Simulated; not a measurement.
# Cs3Te2O8B, a composed functional: a self-consistent calculation at fixed positions

Program: an electronic-structure code (development build), plane waves with its own PAW datasets. The cell is a known structure type with other elements put in, at an estimated volume. It was generated, and needn't be a real material.

## Input

Lengths are in Å, energies in eV and positions fractional. Keys for the starting density, mixing and convergence are left out.

```yaml
crystal:
  lattice:
    - [5.592881, 3.277847, 0.0]
    - [5.592881, -3.277847, 0.0]
    - [3.313496, 0.0, -8.019278]
  atoms:
    - { symbol: Cs, position: [0.0, 0.0, 0.0] }
    - { symbol: Cs, position: [0.19761, 0.19761, 0.39275] }
    - { symbol: Cs, position: [0.80239, 0.80239, 0.60725] }
    - { symbol: Te, position: [0.42686, 0.42686, 0.76527] }
    - { symbol: Te, position: [0.57314, 0.57314, 0.23473] }
    - { symbol: O, position: [0.6978, 0.27512, 0.30896] }
    - { symbol: O, position: [0.72488, 0.3022, 0.69104] }
    - { symbol: O, position: [0.3022, 0.72488, 0.69104] }
    - { symbol: O, position: [0.27512, 0.6978, 0.30896] }
    - { symbol: O, position: [0.3905, 0.3905, 0.9789] }
    - { symbol: O, position: [0.6095, 0.6095, 0.0211] }
    - { symbol: O, position: [0.28748, 0.28748, 0.7374] }
    - { symbol: O, position: [0.71252, 0.71252, 0.2626] }
    - { symbol: B, position: [0.5, 0.5, 0.0] }
kpoints:
  mp_grid: { grid: [3, 3, 3], shift: [0.5, 0.5, 0.5] }
magnetization:
  spin_polarized: false
scf:
  occupations: { method: fermi_dirac }
  lower_state_search: "off"
hamiltonian:
  pseudopotentials: { kind: paw }
  xc: { exchange: { rpbe: 0.34, b88: 0.66 }, correlation: vwn5 }
basis:
  ecutwfc: 420
```

## Result

- Free energy: -36135.3807 eV per cell, -2581.0986 eV per atom (its zero depends on the PAW datasets)
- Energy extrapolated to zero smearing: -36135.2793 eV per cell
- Valence electrons: 110
- k-points at the start of the run: 10
- Spin: not polarised

Electrons near each atom are the smooth valence density's integral over a sphere (radii in Å: Cs 1.40, Te 1.40, O 0.95, B 1.15). The spheres may overlap, only waves up to 11 Å⁻¹ are summed, and the values aren't ionic charges.

| Atom | Electrons |
|---|---|
| Cs 1 | 6.73 |
| Cs 2 | 6.72 |
| Cs 3 | 6.72 |
| Te 4 | 17.20 |
| Te 5 | 17.20 |
| O 6 | 5.92 |
| O 7 | 5.92 |
| O 8 | 5.92 |
| O 9 | 5.92 |
| O 10 | 6.12 |
| O 11 | 6.12 |
| O 12 | 5.91 |
| O 13 | 5.91 |
| B 14 | 4.99 |

Long-wave Fourier components of the smooth valence density, as its integral over the cell times exp(-iG·r), in electrons:

| h k l | d, Å | Re | Im |
|---|---|---|---|
| 0 0 1 | 8.019 | 2.99 | 0.00 |
| 0 1 0 | 5.536 | -31.7 | 0.00 |
| 1 0 0 | 5.536 | -31.7 | 0.00 |
| 1 1 1 | 5.380 | -15.6 | 0.00 |
| 1 1 0 | 5.169 | 28.3 | 0.00 |
| 0 1 1 | 5.066 | 7.92 | 0.00 |
| 1 0 1 | 5.066 | 7.92 | 0.00 |
| 0 1 -1 | 4.174 | -22.3 | 0.00 |
| 1 0 -1 | 4.174 | -22.3 | 0.00 |
| 0 0 2 | 4.010 | -29.7 | 0.00 |
| 1 1 2 | 3.991 | -14.6 | 0.00 |
| 1 1 -1 | 3.742 | 30.7 | 0.00 |
| 0 1 2 | 3.618 | 30.0 | 0.00 |
| 1 0 2 | 3.618 | 30.0 | 0.00 |

This state isn't known to be the ground state.
